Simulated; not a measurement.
# GdTl, r2SCAN: a self-consistent calculation at fixed positions

Program: an electronic-structure code (development build), plane waves with its own PAW datasets. The cell is a known structure type with other elements put in, at an estimated volume. It was generated, and needn't be a real material.

## Input

Lengths are in Å, energies in eV and positions fractional. Keys for the starting density, mixing and convergence are left out.

```yaml
crystal:
  lattice:
    - [3.830201, 0.0, 0.0]
    - [0.0, 3.830201, 0.0]
    - [0.0, 0.0, 3.830201]
  atoms:
    - { symbol: Gd, position: [0.0, 0.0, 0.0] }
    - { symbol: Tl, position: [0.5, 0.5, 0.5] }
kpoints:
  mp_grid: { grid: [5, 5, 5], shift: [0.5, 0.5, 0.5] }
magnetization:
  spin_polarized: false
scf:
  occupations: { method: fermi_dirac, width: 0.017 }
  lower_state_search: standard
hamiltonian:
  pseudopotentials: { kind: paw }
  xc: r2scan
basis:
  ecutwfc: 500
```

## Result

- Free energy: -20798.0637 eV per cell, -10399.0318 eV per atom (its zero depends on the PAW datasets)
- Energy extrapolated to zero smearing: -20798.0602 eV per cell
- Valence electrons: 31
- k-points at the start of the run: 63 (the crystal's symmetry wasn't imposed)
- Spin: not polarised

Electrons near each atom are the smooth valence density's integral over a sphere (radii in Å: Gd 1.40, Tl 1.40). The spheres may overlap, only waves up to 11 Å⁻¹ are summed, and the values aren't ionic charges.

| Atom | Electrons |
|---|---|
| Gd 1 | 15.82 |
| Tl 2 | 11.43 |

Long-wave Fourier components of the smooth valence density, as its integral over the cell times exp(-iG·r), in electrons:

| h k l | d, Å | Re | Im |
|---|---|---|---|
| 0 0 1 | 3.830 | 3.83 | 0.00 |
| 0 1 0 | 3.830 | 3.83 | 0.00 |
| 1 0 0 | 3.830 | 3.83 | 0.00 |
| 0 1 1 | 2.708 | 15.7 | 0.00 |
| 0 1 -1 | 2.708 | 15.7 | 0.00 |
| 1 0 1 | 2.708 | 15.7 | 0.00 |
| 1 0 -1 | 2.708 | 15.7 | 0.00 |
| 1 1 0 | 2.708 | 15.7 | 0.00 |
| 1 -1 0 | 2.708 | 15.7 | 0.00 |
| 1 1 1 | 2.211 | 3.33 | 0.00 |
| 1 1 -1 | 2.211 | 3.33 | 0.00 |
| 1 -1 1 | 2.211 | 3.33 | 0.00 |
| 1 -1 -1 | 2.211 | 3.33 | 0.00 |
| 0 0 2 | 1.915 | 9.68 | 0.00 |

This state isn't known to be the ground state.
